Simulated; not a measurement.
# Sm2Pd2Al8, r2SCAN: a self-consistent calculation at fixed positions

Program: an electronic-structure code (development build), plane waves with its own PAW datasets. The cell is a known structure type with other elements put in, then strained and with its atoms displaced. It was generated, and needn't be a real material.

## Input

Lengths are in Å, energies in eV and positions fractional. Keys for the starting density, mixing and convergence are left out.

```yaml
crystal:
  lattice:
    - [4.296693, 0.156965, 0.046589]
    - [1.849696, -8.085327, 0.106654]
    - [-0.075206, 0.070723, -6.712917]
  atoms:
    - { symbol: Sm, position: [0.375012, 0.228823, 0.75516] }
    - { symbol: Sm, position: [0.613965, 0.76891, 0.241052] }
    - { symbol: Pd, position: [0.72634, 0.550073, 0.748031] }
    - { symbol: Pd, position: [0.271406, 0.451001, 0.242261] }
    - { symbol: Al, position: [0.175559, 0.623997, 0.949102] }
    - { symbol: Al, position: [0.805852, 0.375852, 0.44931] }
    - { symbol: Al, position: [0.81321, 0.384442, 0.058935] }
    - { symbol: Al, position: [0.194868, 0.621016, 0.549989] }
    - { symbol: Al, position: [0.589249, 0.850447, 0.761225] }
    - { symbol: Al, position: [0.431879, 0.147687, 0.242539] }
    - { symbol: Al, position: [0.014813, 0.997662, 0.011784] }
    - { symbol: Al, position: [0.992179, 0.99423, 0.497801] }
kpoints:
  mp_grid: { grid: [4, 3, 3], shift: [0.5, 0.0, 0.0] }
magnetization:
  spin_polarized: false
scf:
  occupations: { method: fermi_dirac }
  lower_state_search: standard
hamiltonian:
  pseudopotentials: { kind: paw }
  xc: r2scan
basis:
  ecutwfc: 500
```

## Result

- Free energy: -34808.1746 eV per cell, -2900.6812 eV per atom (its zero depends on the PAW datasets)
- Energy extrapolated to zero smearing: -34808.0091 eV per cell
- Valence electrons: 92
- k-points at the start of the run: 18
- Spin: not polarised

Electrons near each atom are the smooth valence density's integral over a sphere (radii in Å: Sm 1.40, Pd 1.40, Al 1.40). The spheres may overlap, only waves up to 11 Å⁻¹ are summed, and the values aren't ionic charges.

| Atom | Electrons |
|---|---|
| Sm 1 | 13.69 |
| Sm 2 | 13.72 |
| Pd 3 | 17.67 |
| Pd 4 | 17.69 |
| Al 5 | 2.25 |
| Al 6 | 2.20 |
| Al 7 | 2.27 |
| Al 8 | 2.19 |
| Al 9 | 2.01 |
| Al 10 | 2.01 |
| Al 11 | 1.90 |
| Al 12 | 1.85 |

Long-wave Fourier components of the smooth valence density, as its integral over the cell times exp(-iG·r), in electrons:

| h k l | d, Å | Re | Im |
|---|---|---|---|
| 0 1 0 | 8.146 | -27.8 | 0.34 |
| 0 0 1 | 6.710 | 2.04 | -0.29 |
| 0 1 -1 | 5.236 | -11.5 | 0.03 |
| 0 1 1 | 5.125 | 10.8 | 0.22 |
| 1 0 0 | 4.223 | -18.2 | -0.46 |
| 1 1 0 | 4.073 | -19.7 | -0.58 |
| 0 2 0 | 4.073 | 3.57 | -0.34 |
| 1 0 -1 | 3.602 | 11.5 | -1.03 |
| 1 0 1 | 3.547 | -12.8 | -0.51 |
| 1 1 -1 | 3.525 | -13.8 | 1.05 |
| 0 2 -1 | 3.516 | -20.1 | 0.62 |
| 1 -1 0 | 3.492 | 21.1 | 0.30 |
| 0 2 1 | 3.448 | 19.0 | 0.32 |
| 1 1 1 | 3.440 | 11.7 | -0.11 |

This state isn't known to be the ground state.
